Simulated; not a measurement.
# Ti2Ge2Sm2, PBE: a self-consistent calculation at fixed positions

Program: an electronic-structure code (development build), plane waves with its own PAW datasets. The cell matches entry 1521590 of the Crystallography Open Database, at 1.006 times its volume per atom.

## Input

Lengths are in Å, energies in eV and positions fractional. Keys for the starting density, mixing and convergence are left out.

```yaml
crystal:
  lattice:
    - [-2.04375798, 2.04375798, 7.76718219]
    - [2.04375798, -2.04375798, 7.76718219]
    - [2.04375798, 2.04375798, -7.76718219]
  atoms:
    - { symbol: Ti, position: [0.5, 0.0, 0.5], spin: 1.0 }
    - { symbol: Ti, position: [0.0, 0.5, 0.5], spin: 1.0 }
    - { symbol: Ge, position: [0.134, 0.134, 0.0] }
    - { symbol: Ge, position: [0.866, 0.866, 0.0] }
    - { symbol: Sm, position: [0.323, 0.323, 0.0], spin: 5.0 }
    - { symbol: Sm, position: [0.677, 0.677, 0.0], spin: 5.0 }
kpoints:
  mp_grid: { grid: [5, 5, 6], shift: [0.5, 0.5, 0.5] }
magnetization:
  spin_polarized: true
scf:
  occupations: { method: fermi_dirac }
hamiltonian:
  pseudopotentials: { kind: paw }
  xc: pbe
basis:
  ecutwfc: 420
```

## Result

- Free energy: -30081.2645 eV per cell, -5013.5441 eV per atom (its zero depends on the PAW datasets)
- Energy extrapolated to zero smearing: -30080.9801 eV per cell
- Valence electrons: 84
- k-points at the start of the run: 45
- Spin: collinear
- Total spin moment of the cell: about 13.8 μB

Electrons near each atom are the smooth valence density's integral over a sphere (radii in Å: Ti 1.40, Ge 1.40, Sm 1.40). The spheres may overlap, only waves up to 11 Å⁻¹ are summed, and the values aren't ionic charges. The spin moments are the program's own, from other spheres that don't overlap.

| Atom | Electrons | Spin moment, μB |
|---|---|---|
| Ti 1 | 10.74 | 0.76 |
| Ti 2 | 10.74 | 0.76 |
| Ge 3 | 13.13 | -0.07 |
| Ge 4 | 13.13 | -0.07 |
| Sm 5 | 13.81 | 5.54 |
| Sm 6 | 13.81 | 5.54 |

Long-wave Fourier components of the smooth valence density, as its integral over the cell times exp(-iG·r), in electrons:

| h k l | d, Å | Re | Im |
|---|---|---|---|
| 1 1 -1 | 7.767 | 1.59 | 0.00 |
| 0 1 0 | 3.953 | 5.16 | 0.00 |
| 0 1 -1 | 3.953 | 5.16 | 0.00 |
| 1 0 0 | 3.953 | 5.16 | 0.00 |
| 1 0 -1 | 3.953 | 5.16 | 0.00 |
| 2 2 -2 | 3.884 | -9.94 | 0.00 |
| 1 2 -2 | 3.208 | 1.64 | 0.00 |
| 1 2 -1 | 3.208 | 1.64 | 0.00 |
| 2 1 -2 | 3.208 | 1.64 | 0.00 |
| 2 1 -1 | 3.208 | 1.64 | 0.00 |
| 0 0 1 | 2.890 | 21.8 | 0.00 |
| 1 -1 0 | 2.890 | 21.8 | 0.00 |
| 0 2 -1 | 2.709 | -24.9 | 0.00 |
| 1 1 0 | 2.709 | -24.9 | 0.00 |

This state isn't known to be the ground state. An open f shell has many self-consistent states, and a run often ends in a higher one.
